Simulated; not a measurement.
# YNaS2, RPBE: a self-consistent calculation at fixed positions

Program: an electronic-structure code (development build), plane waves with its own PAW datasets. The cell is a known structure type with other elements put in, at an estimated volume, with no exact symmetry. It was generated, and needn't be a real material.

## Input

Lengths are in Å, energies in eV and positions fractional. Keys for the starting density, mixing and convergence are left out.

```yaml
crystal:
  lattice:
    - [3.77682853, 0.00528616, -0.00139928]
    - [-1.88383616, 3.27973824, 0.00897499]
    - [-1.88922729, 1.10746267, 6.38633638]
  atoms:
    - { symbol: "Y", position: [0.482609, 0.465, 0.488186] }
    - { symbol: Na, position: [0.0152, 0.983585, 0.982232] }
    - { symbol: S, position: [0.229723, 0.721135, 0.727624] }
    - { symbol: S, position: [0.769486, 0.221563, 0.283671] }
kpoints:
  mp_grid: { grid: [6, 6, 3], shift: [0.5, 0.0, 0.5] }
magnetization:
  spin_polarized: false
scf:
  occupations: { method: cold, width: 0.0118 }
  lower_state_search: "off"
hamiltonian:
  pseudopotentials: { kind: paw }
  xc: rpbe
basis:
  ecutwfc: 420
```

## Result

- Free energy: -7162.2720 eV per cell, -1790.5680 eV per atom (its zero depends on the PAW datasets)
- Energy extrapolated to zero smearing: -7162.2720 eV per cell
- Valence electrons: 32
- k-points at the start of the run: 54
- Spin: not polarised

Electrons near each atom are the smooth valence density's integral over a sphere (radii in Å: Y 1.40, Na 1.40, S 1.32). The spheres may overlap, only waves up to 11 Å⁻¹ are summed, and the values aren't ionic charges.

| Atom | Electrons |
|---|---|
| Y 1 | 9.11 |
| Na 2 | 8.35 |
| S 3 | 5.52 |
| S 4 | 5.59 |

Long-wave Fourier components of the smooth valence density, as its integral over the cell times exp(-iG·r), in electrons:

| h k l | d, Å | Re | Im |
|---|---|---|---|
| 0 0 1 | 6.383 | -2.62 | 0.35 |
| 0 1 0 | 3.232 | 1.26 | -0.55 |
| 1 0 0 | 3.232 | 1.96 | -1.28 |
| 1 -1 -1 | 3.225 | 1.27 | -1.10 |
| 0 0 2 | 3.191 | 6.63 | 2.77 |
| 0 1 1 | 3.110 | 6.21 | 2.22 |
| 1 0 -1 | 3.099 | 6.32 | -1.42 |
| 1 -1 0 | 3.091 | 6.43 | -0.93 |
| 1 0 1 | 2.707 | 15.2 | 0.79 |
| 1 -1 -2 | 2.704 | 14.6 | -4.25 |
| 0 1 -1 | 2.701 | 15.2 | 1.56 |
| 0 1 2 | 2.498 | 3.21 | 0.60 |
| 1 0 -2 | 2.488 | 2.51 | -1.71 |
| 1 -1 1 | 2.483 | 3.03 | -0.61 |

This state isn't known to be the ground state.
